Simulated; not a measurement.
# CrKN2S7, a composed functional: a self-consistent calculation at fixed positions

Program: an electronic-structure code (development build), plane waves with its own PAW datasets. The cell is a known structure type with other elements put in, at an estimated volume. It was generated, and needn't be a real material.

## Input

Lengths are in Å, energies in eV and positions fractional. Keys for the starting density, mixing and convergence are left out.

```yaml
crystal:
  lattice:
    - [4.114871, 4.632069, 0.0]
    - [4.114871, -4.632069, 0.0]
    - [0.846152, 0.0, -6.035231]
  atoms:
    - { symbol: Cr, position: [0.5, 0.5, 0.0] }
    - { symbol: K, position: [0.0962, 0.9038, 0.5] }
    - { symbol: "N", position: [0.0484, 0.3548, 0.9204] }
    - { symbol: "N", position: [0.6452, 0.9516, 0.0796] }
    - { symbol: S, position: [0.8191, 0.4725, 0.769] }
    - { symbol: S, position: [0.5275, 0.1809, 0.231] }
    - { symbol: S, position: [0.5124, 0.8556, 0.8219] }
    - { symbol: S, position: [0.1444, 0.4876, 0.1781] }
    - { symbol: S, position: [0.3128, 0.3676, 0.7164] }
    - { symbol: S, position: [0.6324, 0.6872, 0.2836] }
    - { symbol: S, position: [0.9772, 0.0228, 0.0] }
kpoints:
  mp_grid: { grid: [3, 3, 3], shift: [0.0, 0.0, 0.5] }
magnetization:
  spin_polarized: false
scf:
  occupations: { method: fermi_dirac }
  lower_state_search: "off"
hamiltonian:
  pseudopotentials: { kind: paw }
  xc: { exchange: rpw86, correlation: pbe }
basis:
  ecutwfc: 420
```

## Result

- Free energy: -12144.8351 eV per cell, -1104.0759 eV per atom (its zero depends on the PAW datasets)
- Energy extrapolated to zero smearing: -12144.7155 eV per cell
- Valence electrons: 75
- k-points at the start of the run: 10
- Spin: not polarised

Electrons near each atom are the smooth valence density's integral over a sphere (radii in Å: Cr 1.40, K 1.40, N 1.02, S 1.32). The spheres may overlap, only waves up to 11 Å⁻¹ are summed, and the values aren't ionic charges.

| Atom | Electrons |
|---|---|
| Cr 1 | 13.69 |
| K 2 | 7.82 |
| N 3 | 4.70 |
| N 4 | 4.70 |
| S 5 | 5.27 |
| S 6 | 5.27 |
| S 7 | 5.24 |
| S 8 | 5.24 |
| S 9 | 5.26 |
| S 10 | 5.26 |
| S 11 | 5.11 |

Long-wave Fourier components of the smooth valence density, as its integral over the cell times exp(-iG·r), in electrons:

| h k l | d, Å | Re | Im |
|---|---|---|---|
| 0 1 0 | 6.119 | -9.73 | 0.47 |
| 1 0 0 | 6.119 | -9.73 | -0.47 |
| 0 0 1 | 6.035 | 20.9 | 0.00 |
| 1 -1 0 | 4.632 | 13.5 | 5.36 |
| 0 1 1 | 4.540 | -9.25 | -9.36 |
| 1 0 1 | 4.540 | -9.25 | 9.36 |
| 0 1 -1 | 4.089 | -13.8 | -1.41 |
| 1 0 -1 | 4.089 | -13.8 | 1.41 |
| 1 1 0 | 4.075 | 4.37 | 0.00 |
| 1 -1 1 | 3.675 | 6.06 | 13.7 |
| 1 -1 -1 | 3.675 | 6.06 | 13.7 |
| 1 1 1 | 3.618 | 8.04 | 0.00 |
| 1 1 -1 | 3.179 | -4.55 | 0.00 |
| 0 2 0 | 3.060 | 16.1 | 11.4 |

This state isn't known to be the ground state.
